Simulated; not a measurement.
# Ag2Be4, a composed functional: a self-consistent calculation at fixed positions

Program: an electronic-structure code (development build), plane waves with its own PAW datasets. The cell is strained, with displaced atoms. It was generated, and needn't be a real material.

## Input

Lengths are in Å, energies in eV and positions fractional. Keys for the starting density, mixing and convergence are left out.

```yaml
crystal:
  lattice:
    - [-0.132544, 3.225698, 3.13407]
    - [3.069912, -0.058109, 3.059635]
    - [3.046875, 3.128227, -0.035073]
  atoms:
    - { symbol: Ag, position: [0.998937, 0.011367, 0.035688] }
    - { symbol: Ag, position: [0.207241, 0.275996, 0.252819] }
    - { symbol: Be, position: [0.631377, 0.639129, 0.587765] }
    - { symbol: Be, position: [0.077872, 0.676123, 0.632845] }
    - { symbol: Be, position: [0.609319, 0.63487, 0.112764] }
    - { symbol: Be, position: [0.587554, 0.098977, 0.62737] }
kpoints:
  mp_grid: { grid: [5, 5, 5], shift: [0.0, 0.0, 0.0] }
magnetization:
  spin_polarized: false
scf:
  occupations: { method: fermi_dirac }
  lower_state_search: "off"
hamiltonian:
  pseudopotentials: { kind: paw }
  xc:
    exchange: { pbe: { weight: 1.0, kappa: 1.251, mu: 0.253 } }
    correlation: pbe
basis:
  ecutwfc: 420
```

## Result

- Free energy: -15623.7124 eV per cell, -2603.9521 eV per atom (its zero depends on the PAW datasets)
- Energy extrapolated to zero smearing: -15623.6935 eV per cell
- Valence electrons: 46
- k-points at the start of the run: 63
- Spin: not polarised

Electrons near each atom are the smooth valence density's integral over a sphere (radii in Å: Ag 1.40, Be 1.31). The spheres may overlap, only waves up to 11 Å⁻¹ are summed, and the values aren't ionic charges.

| Atom | Electrons |
|---|---|
| Ag 1 | 18.50 |
| Ag 2 | 18.45 |
| Be 3 | 2.27 |
| Be 4 | 2.25 |
| Be 5 | 2.26 |
| Be 6 | 2.31 |

Long-wave Fourier components of the smooth valence density, as its integral over the cell times exp(-iG·r), in electrons:

| h k l | d, Å | Re | Im |
|---|---|---|---|
| 1 0 0 | 3.751 | 16.9 | -12.4 |
| 0 1 0 | 3.633 | 11.0 | -13.3 |
| 0 0 1 | 3.602 | 12.2 | -16.1 |
| 1 1 1 | 3.546 | 11.2 | 8.55 |
| 1 0 1 | 3.203 | 0.07 | -6.15 |
| 0 1 1 | 3.120 | -0.66 | -1.39 |
| 1 1 0 | 3.113 | -0.32 | -2.26 |
| 1 -1 0 | 2.292 | 18.9 | 4.84 |
| 2 1 1 | 2.245 | 18.3 | 0.77 |
| 1 0 -1 | 2.243 | 18.6 | 4.85 |
| 0 1 -1 | 2.220 | 18.8 | -0.07 |
| 1 1 2 | 2.183 | 17.5 | -3.94 |
| 1 2 1 | 2.167 | 18.0 | -4.08 |
| 2 0 1 | 1.961 | 3.87 | 5.32 |

This state isn't known to be the ground state.
